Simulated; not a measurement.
# Na2S4Cr2, r2SCAN +U: a self-consistent calculation at fixed positions

Program: an electronic-structure code (development build), plane waves with its own PAW datasets. The cell matches entry 1538537 of the Crystallography Open Database, at 0.981 times its volume per atom.

## Input

Lengths are in Å, energies in eV and positions fractional. Keys for the starting density, mixing and convergence are left out.

```yaml
crystal:
  lattice:
    - [0.0, 2.02714831, 12.90920583]
    - [-1.75555836, -1.01357415, 12.90920583]
    - [1.75555836, -1.01357415, 12.90920583]
  atoms:
    - { symbol: Na, position: [0.25, 0.25, 0.25] }
    - { symbol: Na, position: [0.75, 0.75, 0.75] }
    - { symbol: S, position: [0.1315, 0.1315, 0.1315] }
    - { symbol: S, position: [0.6315, 0.6315, 0.6315] }
    - { symbol: S, position: [0.3685, 0.3685, 0.3685] }
    - { symbol: S, position: [0.8685, 0.8685, 0.8685] }
    - { symbol: Cr, position: [0.0, 0.0, 0.0] }
    - { symbol: Cr, position: [0.5, 0.5, 0.5] }
kpoints:
  mp_grid: { grid: [6, 6, 6], shift: [0.0, 0.0, 0.0] }
magnetization:
  spin_polarized: true
scf:
  occupations: { method: fermi_dirac, width: 0.0653 }
hamiltonian:
  pseudopotentials: { kind: paw }
  xc: r2scan
  hubbard:
    projectors: all-electron-ortho-atomic
    sites: [{ species: Cr, l: d, u_eff: 2.11 }]
basis:
  ecutwfc: 500
```

## Result

- Free energy: -13373.5876 eV per cell, -1671.6984 eV per atom (its zero depends on the PAW datasets)
- Energy extrapolated to zero smearing: -13373.5876 eV per cell
- Valence electrons: 70
- k-points at the start of the run: 32
- Spin: collinear
- Total spin moment of the cell: about 6.0 μB

Electrons near each atom are the smooth valence density's integral over a sphere (radii in Å: Na 1.40, S 1.32, Cr 1.40). The spheres may overlap, only waves up to 11 Å⁻¹ are summed, and the values aren't ionic charges. The spin moments are the program's own, from other spheres that don't overlap.

| Atom | Electrons | Spin moment, μB |
|---|---|---|
| Na 1 | 8.38 | 0.00 |
| Na 2 | 8.38 | 0.00 |
| S 3 | 5.49 | -0.11 |
| S 4 | 5.49 | -0.11 |
| S 5 | 5.49 | -0.11 |
| S 6 | 5.49 | -0.11 |
| Cr 7 | 13.25 | 2.94 |
| Cr 8 | 13.25 | 2.94 |

Long-wave Fourier components of the smooth valence density, as its integral over the cell times exp(-iG·r), in electrons:

| h k l | d, Å | Re | Im |
|---|---|---|---|
| 2 2 2 | 6.455 | 13.7 | 0.00 |
| 4 4 4 | 3.227 | 22.5 | 0.00 |
| 1 0 1 | 3.004 | 4.45 | 0.00 |
| 1 1 0 | 3.004 | 4.45 | 0.00 |
| 0 1 1 | 3.004 | 4.45 | 0.00 |
| 1 1 2 | 2.901 | 21.4 | 0.00 |
| 1 2 1 | 2.901 | 21.4 | 0.00 |
| 2 1 1 | 2.901 | 21.4 | 0.00 |
| 3 2 3 | 2.575 | 36.5 | 0.00 |
| 3 3 2 | 2.575 | 36.5 | 0.00 |
| 2 3 3 | 2.575 | 36.5 | 0.00 |
| 4 3 3 | 2.392 | 1.22 | 0.00 |
| 3 3 4 | 2.392 | 1.22 | 0.00 |
| 3 4 3 | 2.392 | 1.22 | 0.00 |

This state isn't known to be the ground state.
